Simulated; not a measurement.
# Cl8VN6, r2SCAN: a self-consistent calculation at fixed positions

Program: an electronic-structure code (development build), plane waves with its own PAW datasets. The cell is a known structure type with other elements put in, then strained and with its atoms displaced. It was generated, and needn't be a real material.

## Input

Lengths are in Å, energies in eV and positions fractional. Keys for the starting density, mixing and convergence are left out.

```yaml
crystal:
  lattice:
    - [-0.005, 5.067434, 5.00126]
    - [5.017751, 0.0257, 4.97056]
    - [4.970414, 4.989397, 0.073038]
  atoms:
    - { symbol: Cl, position: [0.24996, 0.244228, 0.268202] }
    - { symbol: Cl, position: [0.781839, 0.74153, 0.724764] }
    - { symbol: V, position: [0.998208, 0.988745, 0.996324] }
    - { symbol: "N", position: [0.463096, 0.043358, 0.008011] }
    - { symbol: "N", position: [0.51176, 0.011589, 0.445547] }
    - { symbol: "N", position: [0.999864, 0.474645, 0.497131] }
    - { symbol: "N", position: [0.997644, 0.493796, 0.9821] }
    - { symbol: "N", position: [0.5055, 0.5021, 0.985688] }
    - { symbol: "N", position: [0.985672, 0.010303, 0.488898] }
    - { symbol: Cl, position: [0.758714, 0.210398, 0.250621] }
    - { symbol: Cl, position: [0.266258, 0.75096, 0.233161] }
    - { symbol: Cl, position: [0.267774, 0.750697, 0.742218] }
    - { symbol: Cl, position: [0.79495, 0.219891, 0.739473] }
    - { symbol: Cl, position: [0.250836, 0.217434, 0.762178] }
    - { symbol: Cl, position: [0.753156, 0.766723, 0.222295] }
kpoints:
  mp_grid: { grid: [3, 3, 3], shift: [0.5, 0.5, 0.0] }
magnetization:
  spin_polarized: false
scf:
  occupations: { method: cold, width: 0.1336 }
  lower_state_search: "off"
hamiltonian:
  pseudopotentials: { kind: paw }
  xc: r2scan
basis:
  ecutwfc: 500
```

## Result

- Free energy: -13865.0807 eV per cell, -924.3387 eV per atom (its zero depends on the PAW datasets)
- Energy extrapolated to zero smearing: -13865.0714 eV per cell
- Valence electrons: 99
- k-points at the start of the run: 14
- Spin: not polarised

Electrons near each atom are the smooth valence density's integral over a sphere (radii in Å: Cl 1.28, V 1.40, N 1.02). The spheres may overlap, only waves up to 11 Å⁻¹ are summed, and the values aren't ionic charges.

| Atom | Electrons |
|---|---|
| Cl 1 | 5.94 |
| Cl 2 | 5.92 |
| V 3 | 12.11 |
| N 4 | 4.19 |
| N 5 | 4.24 |
| N 6 | 4.21 |
| N 7 | 4.16 |
| N 8 | 4.15 |
| N 9 | 4.21 |
| Cl 10 | 6.07 |
| Cl 11 | 6.01 |
| Cl 12 | 6.04 |
| Cl 13 | 6.09 |
| Cl 14 | 6.06 |
| Cl 15 | 6.08 |

Long-wave Fourier components of the smooth valence density, as its integral over the cell times exp(-iG·r), in electrons:

| h k l | d, Å | Re | Im |
|---|---|---|---|
| 1 0 0 | 5.802 | 13.2 | -0.27 |
| 1 1 1 | 5.795 | 13.5 | 2.31 |
| 0 1 0 | 5.754 | 15.1 | -1.32 |
| 0 0 1 | 5.682 | 11.2 | -0.81 |
| 1 0 1 | 5.014 | 2.14 | 1.99 |
| 0 1 1 | 4.996 | 2.10 | -1.02 |
| 1 1 0 | 4.949 | 2.18 | 0.19 |
| 2 1 1 | 3.560 | 1.84 | 0.31 |
| 1 -1 0 | 3.558 | 2.68 | 1.16 |
| 1 2 1 | 3.531 | 2.53 | 0.79 |
| 1 1 2 | 3.521 | 2.26 | -0.98 |
| 1 0 -1 | 3.501 | 1.11 | -4.19 |
| 0 1 -1 | 3.486 | 2.25 | 3.50 |
| 2 0 1 | 3.043 | 5.48 | 1.22 |

This state isn't known to be the ground state.
